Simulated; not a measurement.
# I4Bi4, a composed functional: a self-consistent calculation at fixed positions

Program: an electronic-structure code (development build), plane waves with its own PAW datasets. The cell matches entry 1528276 of the Crystallography Open Database, at 0.969 times its volume per atom.

## Input

Lengths are in Å, energies in eV and positions fractional. Keys for the starting density, mixing and convergence are left out.

```yaml
crystal:
  lattice:
    - [7.11755595, 2.19176789, 0.0]
    - [7.11755595, -2.19176789, 0.0]
    - [3.18608838, 0.0, -9.88202339]
  atoms:
    - { symbol: I, position: [0.8596, 0.8596, 0.6153] }
    - { symbol: I, position: [0.1404, 0.1404, 0.3847] }
    - { symbol: Bi, position: [0.1993, 0.1993, 0.7156] }
    - { symbol: Bi, position: [0.8007, 0.8007, 0.2844] }
    - { symbol: Bi, position: [0.825, 0.825, 0.9845] }
    - { symbol: Bi, position: [0.175, 0.175, 0.0155] }
    - { symbol: I, position: [0.5375, 0.5375, 0.7832] }
    - { symbol: I, position: [0.4625, 0.4625, 0.2168] }
kpoints:
  mp_grid: { grid: [3, 3, 1], shift: [0, 0, 0] }
magnetization:
  spin_polarized: false
scf:
  occupations: { method: fermi_dirac, width: 0.0279 }
hamiltonian:
  pseudopotentials: { kind: paw }
  xc: { preset: r2scan0, exx: 0.057 }
basis:
  ecutwfc: 500
```

## Result

The hybrid ran on the mesh above. Its free energy and density were then corrected to a 4×4×2 mesh, by adding the change that an r2SCAN run showed between the two meshes.

- Free energy: -79756.6750 eV per cell, -9969.5844 eV per atom (its zero depends on the PAW datasets)
- Valence electrons: 128
- k-points at the start of the run: 4
- Spin: not polarised

Electrons near each atom are the smooth valence density's integral over a sphere (radii in Å: I 1.40, Bi 1.40). The spheres may overlap, only waves up to 11 Å⁻¹ are summed, and the values aren't ionic charges.

| Atom | Electrons |
|---|---|
| I 1 | 15.08 |
| I 2 | 15.08 |
| Bi 3 | 12.67 |
| Bi 4 | 12.67 |
| Bi 5 | 12.82 |
| Bi 6 | 12.82 |
| I 7 | 15.08 |
| I 8 | 15.08 |

Long-wave Fourier components of the smooth valence density, as its integral over the cell times exp(-iG·r), in electrons:

| h k l | d, Å | Re | Im |
|---|---|---|---|
| 0 0 1 | 9.882 | 4.43 | 0.00 |
| 1 1 0 | 6.774 | -14.7 | 0.00 |
| 1 1 1 | 6.613 | 5.79 | 0.00 |
| 0 0 2 | 4.941 | -19.7 | 0.00 |
| 1 1 -1 | 4.927 | -6.28 | 0.00 |
| 1 1 2 | 4.745 | 2.79 | 0.00 |
| 0 1 0 | 4.171 | 7.36 | 0.00 |
| 1 0 0 | 4.171 | 7.36 | 0.00 |
| 0 1 1 | 3.979 | -10.4 | 0.00 |
| 1 0 1 | 3.979 | -10.4 | 0.00 |
| 0 1 -1 | 3.719 | -7.10 | 0.00 |
| 1 0 -1 | 3.719 | -7.10 | 0.00 |
| 2 2 1 | 3.556 | 20.6 | 0.00 |
| 1 1 -2 | 3.512 | -35.6 | 0.00 |

This state isn't known to be the ground state.
